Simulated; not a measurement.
# Au2Te2Rb2, r2SCAN: a self-consistent calculation at fixed positions

Program: an electronic-structure code (development build), plane waves with its own PAW datasets. The cell is a crystal's, with a point defect. It was generated, and needn't be a real material.

## Input

Lengths are in Å, energies in eV and positions fractional. Keys for the starting density, mixing and convergence are left out.

```yaml
crystal:
  lattice:
    - [5.962479, 0.055132, -0.024123]
    - [0.047163, 5.053235, -0.007277]
    - [-0.02928, -0.010324, 7.279314]
  atoms:
    - { symbol: Au, position: [0.220112, 0.014908, 0.304557] }
    - { symbol: Te, position: [0.723891, 0.019773, 0.700231] }
    - { symbol: Au, position: [0.972808, 0.000182, 0.99009] }
    - { symbol: Te, position: [0.481827, 0.999308, 0.987385] }
    - { symbol: Rb, position: [0.239963, 0.501687, 0.716092] }
    - { symbol: Rb, position: [0.749012, 0.485697, 0.278287] }
kpoints:
  mp_grid: { grid: [3, 4, 3], shift: [0.0, 0.0, 0.0] }
magnetization:
  spin_polarized: false
scf:
  occupations: { method: tetrahedron }
  lower_state_search: "off"
hamiltonian:
  pseudopotentials: { kind: paw }
  xc: r2scan
basis:
  ecutwfc: 500
```

## Result

- Free energy: -46874.4294 eV per cell, -7812.4049 eV per atom (its zero depends on the PAW datasets)
- Valence electrons: 88
- k-points at the start of the run: 19
- Spin: not polarised

Electrons near each atom are the smooth valence density's integral over a sphere (radii in Å: Au 1.40, Te 1.40, Rb 1.40). The spheres may overlap, only waves up to 11 Å⁻¹ are summed, and the values aren't ionic charges.

| Atom | Electrons |
|---|---|
| Au 1 | 17.81 |
| Te 2 | 14.27 |
| Au 3 | 17.88 |
| Te 4 | 14.24 |
| Rb 5 | 7.47 |
| Rb 6 | 7.45 |

Long-wave Fourier components of the smooth valence density, as the integral over the cell of the density times exp(-iG·r), in electrons:

| h k l | d, Å | Re | Im |
|---|---|---|---|
| 0 0 1 | 7.279 | 18.5 | -0.54 |
| 1 0 0 | 5.962 | 4.08 | -1.59 |
| 0 1 0 | 5.053 | 44.6 | -3.57 |
| 1 0 -1 | 4.630 | 16.2 | 6.85 |
| 1 0 1 | 4.594 | -11.7 | -1.64 |
| 0 1 -1 | 4.156 | 20.5 | 1.82 |
| 0 1 1 | 4.145 | 19.5 | 0.21 |
| 1 1 0 | 3.890 | 3.83 | -1.70 |
| 1 -1 0 | 3.820 | 2.56 | -1.54 |
| 0 0 2 | 3.640 | -4.72 | 5.21 |
| 1 1 -1 | 3.442 | 33.9 | 4.23 |
| 1 1 1 | 3.421 | -29.3 | -0.29 |
| 1 -1 -1 | 3.386 | 32.8 | 8.22 |
| 1 -1 1 | 3.378 | -28.1 | -4.07 |

This state isn't known to be the ground state.
